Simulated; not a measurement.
# PtRb2Cl6, PBE: a self-consistent calculation at fixed positions

Program: an electronic-structure code (development build), plane waves with its own PAW datasets. The cell is strained, with displaced atoms. It was generated, and needn't be a real material.

## Input

Lengths are in Å, energies in eV and positions fractional. Keys for the starting density, mixing and convergence are left out.

```yaml
crystal:
  lattice:
    - [-0.025116, 4.920725, 4.906033]
    - [5.006405, -0.010103, 4.891021]
    - [5.076877, 4.976184, -0.080575]
  atoms:
    - { symbol: Pt, position: [0.995814, 0.004176, 0.004517] }
    - { symbol: Rb, position: [0.253381, 0.244125, 0.255111] }
    - { symbol: Rb, position: [0.752332, 0.759006, 0.731094] }
    - { symbol: Cl, position: [0.765245, 0.223401, 0.241965] }
    - { symbol: Cl, position: [0.254256, 0.750965, 0.233701] }
    - { symbol: Cl, position: [0.233502, 0.757148, 0.765866] }
    - { symbol: Cl, position: [0.76288, 0.228701, 0.770891] }
    - { symbol: Cl, position: [0.265356, 0.234295, 0.748078] }
    - { symbol: Cl, position: [0.761602, 0.769095, 0.246074] }
kpoints:
  mp_grid: { grid: [3, 3, 3], shift: [0.0, 0.5, 0.5] }
magnetization:
  spin_polarized: false
scf:
  occupations: { method: fermi_dirac }
  lower_state_search: "off"
hamiltonian:
  pseudopotentials: { kind: paw }
  xc: pbe
basis:
  ecutwfc: 420
```

## Result

- Free energy: -25545.6304 eV per cell, -2838.4034 eV per atom (its zero depends on the PAW datasets)
- Energy extrapolated to zero smearing: -25545.6302 eV per cell
- Valence electrons: 78
- k-points at the start of the run: 14
- Spin: not polarised

Electrons near each atom are the smooth valence density's integral over a sphere (radii in Å: Pt 1.40, Rb 1.40, Cl 1.28). The spheres may overlap, only waves up to 11 Å⁻¹ are summed, and the values aren't ionic charges.

| Atom | Electrons |
|---|---|
| Pt 1 | 17.00 |
| Rb 2 | 7.44 |
| Rb 3 | 7.45 |
| Cl 4 | 6.24 |
| Cl 5 | 6.19 |
| Cl 6 | 6.17 |
| Cl 7 | 6.24 |
| Cl 8 | 6.16 |
| Cl 9 | 6.23 |

Long-wave Fourier components of the smooth valence density, as its integral over the cell times exp(-iG·r), in electrons:

| h k l | d, Å | Re | Im |
|---|---|---|---|
| 0 0 1 | 5.831 | 16.7 | -0.49 |
| 1 0 0 | 5.745 | 16.6 | 0.33 |
| 0 1 0 | 5.724 | 19.3 | -0.27 |
| 1 1 1 | 5.707 | 18.6 | -0.49 |
| 0 1 1 | 5.053 | 12.7 | -1.01 |
| 1 0 1 | 4.953 | 12.6 | -0.56 |
| 1 1 0 | 4.938 | 12.5 | 2.22 |
| 1 0 -1 | 3.566 | 13.6 | 0.38 |
| 1 1 2 | 3.553 | 13.6 | -0.57 |
| 1 -1 0 | 3.522 | 13.6 | 1.43 |
| 0 1 -1 | 3.520 | 13.6 | -0.20 |
| 1 2 1 | 3.499 | 13.8 | -0.23 |
| 2 1 1 | 3.474 | 13.5 | 2.17 |
| 0 1 2 | 3.063 | 10.4 | -0.82 |

This state isn't known to be the ground state.
